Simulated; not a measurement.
# Pb2Se2, a composed functional: a self-consistent calculation at fixed positions

Program: an electronic-structure code (development build), plane waves with its own PAW datasets. The cell is strained, with displaced atoms. It was generated, and needn't be a real material.

## Input

Lengths are in Å, energies in eV and positions fractional. Keys for the starting density, mixing and convergence are left out.

```yaml
crystal:
  lattice:
    - [-2.913333, -0.016271, 2.922923]
    - [2.949388, -0.050422, 2.958977]
    - [-0.034151, 6.03923, -0.066693]
  atoms:
    - { symbol: Pb, position: [0.052855, 0.063449, 0.017256] }
    - { symbol: Pb, position: [0.480847, 0.466559, 0.522277] }
    - { symbol: Se, position: [0.938158, 0.966978, 0.502107] }
    - { symbol: Se, position: [0.488191, 0.517666, 0.033389] }
kpoints:
  mp_grid: { grid: [4, 4, 3], shift: [0.5, 0.0, 0.0] }
magnetization:
  spin_polarized: false
scf:
  occupations: { method: fermi_dirac }
  lower_state_search: "off"
hamiltonian:
  pseudopotentials: { kind: paw }
  xc:
    exchange: { pbe: { weight: 1.0, kappa: 0.455, mu: 0.1768 } }
    correlation: lda
basis:
  ecutwfc: 420
```

## Result

- Free energy: -34791.7327 eV per cell, -8697.9332 eV per atom (its zero depends on the PAW datasets)
- Energy extrapolated to zero smearing: -34791.7325 eV per cell
- Valence electrons: 60
- k-points at the start of the run: 24
- Spin: not polarised

Electrons near each atom are the smooth valence density's integral over a sphere (radii in Å: Pb 1.40, Se 1.40). The spheres may overlap, only waves up to 11 Å⁻¹ are summed, and the values aren't ionic charges.

| Atom | Electrons |
|---|---|
| Pb 1 | 12.03 |
| Pb 2 | 11.98 |
| Se 3 | 15.10 |
| Se 4 | 15.14 |

Long-wave Fourier components of the smooth valence density, as its integral over the cell times exp(-iG·r), in electrons:

| h k l | d, Å | Re | Im |
|---|---|---|---|
| 0 0 1 | 6.038 | -0.27 | -2.45 |
| 0 1 0 | 4.177 | -0.72 | -1.69 |
| 1 0 0 | 4.127 | -1.36 | -0.37 |
| 0 1 -1 | 3.474 | -7.30 | -3.29 |
| 1 0 -1 | 3.419 | -5.87 | -7.62 |
| 0 1 1 | 3.397 | -7.03 | -2.03 |
| 1 0 1 | 3.395 | -6.65 | -6.44 |
| 0 0 2 | 3.019 | 35.7 | -8.48 |
| 1 1 0 | 2.940 | 32.2 | 3.25 |
| 1 -1 0 | 2.931 | 35.8 | 3.80 |
| 1 1 -1 | 2.667 | 1.17 | -10.8 |
| 1 -1 1 | 2.648 | 0.32 | -0.70 |
| 1 -1 -1 | 2.625 | -0.65 | 2.67 |
| 1 1 1 | 2.621 | -0.65 | -13.8 |

This state isn't known to be the ground state.
